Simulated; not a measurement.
# Nd2SiO3Mg, r2SCAN: a self-consistent calculation at fixed positions

Program: an electronic-structure code (development build), plane waves with its own PAW datasets. The cell is a known structure type with other elements put in, then strained and with its atoms displaced. It was generated, and needn't be a real material.

## Input

Lengths are in Å, energies in eV and positions fractional. Keys for the starting density, mixing and convergence are left out.

```yaml
crystal:
  lattice:
    - [0.000138, 3.864767, -0.001291]
    - [3.864396, 0.000138, -0.000184]
    - [1.932578, 1.934635, -6.537259]
  atoms:
    - { symbol: Nd, position: [0.637557, 0.681561, 0.709859], spin: 3.0 }
    - { symbol: Si, position: [0.168249, 0.191602, 0.655282] }
    - { symbol: O, position: [0.494041, 0.983869, 0.996754] }
    - { symbol: O, position: [0.054061, 0.469032, 0.98395] }
    - { symbol: Mg, position: [0.963105, 0.008138, 0.035354] }
    - { symbol: O, position: [0.803594, 0.852728, 0.325609] }
    - { symbol: Nd, position: [0.382661, 0.393264, 0.279825], spin: -3.0 }
kpoints:
  mp_grid: { grid: [5, 5, 3], shift: [0.0, 0.0, 0.5] }
magnetization:
  spin_polarized: true
scf:
  occupations: { method: fermi_dirac, width: 0.0838 }
hamiltonian:
  pseudopotentials: { kind: paw }
  xc: r2scan
basis:
  ecutwfc: 500
```

## Result

- Free energy: -18967.2846 eV per cell, -2709.6121 eV per atom (its zero depends on the PAW datasets)
- Energy extrapolated to zero smearing: -18967.2641 eV per cell
- Valence electrons: 60
- k-points at the start of the run: 38
- Spin: collinear
- Total spin moment of the cell: about -0.1 μB

Electrons near each atom are the smooth valence density's integral over a sphere (radii in Å: Nd 1.40, Si 1.40, O 0.95, Mg 1.40). The spheres may overlap, only waves up to 11 Å⁻¹ are summed, and the values aren't ionic charges. The spin moments are the program's own, from other spheres that don't overlap.

| Atom | Electrons | Spin moment, μB |
|---|---|---|
| Nd 1 | 11.66 | 2.92 |
| Si 2 | 3.67 | -0.05 |
| O 3 | 5.73 | 0.00 |
| O 4 | 5.75 | 0.00 |
| Mg 5 | 10.91 | 0.00 |
| O 6 | 5.68 | 0.03 |
| Nd 7 | 11.55 | -3.02 |

Long-wave Fourier components of the smooth valence density, as its integral over the cell times exp(-iG·r), in electrons:

| h k l | d, Å | Re | Im |
|---|---|---|---|
| 0 0 1 | 6.537 | 10.8 | -3.90 |
| 1 0 1 | 3.707 | 2.92 | -3.22 |
| 0 1 1 | 3.706 | 0.73 | -3.97 |
| 0 1 0 | 3.706 | 1.69 | 3.91 |
| 1 0 0 | 3.705 | -1.60 | 3.89 |
| 0 0 2 | 3.268 | 0.02 | -0.54 |
| 1 0 2 | 2.892 | 13.3 | -3.95 |
| 0 1 2 | 2.891 | 11.9 | -6.37 |
| 0 1 -1 | 2.891 | 12.5 | -0.76 |
| 1 0 -1 | 2.890 | 11.1 | -0.35 |
| 1 1 1 | 2.733 | 14.5 | -3.41 |
| 1 -1 0 | 2.733 | 14.8 | 7.76 |
| 1 1 2 | 2.522 | -6.29 | -5.30 |
| 1 -1 1 | 2.522 | -5.23 | -2.01 |

This state isn't known to be the ground state. An open f shell has many self-consistent states, and a run often ends in a higher one.
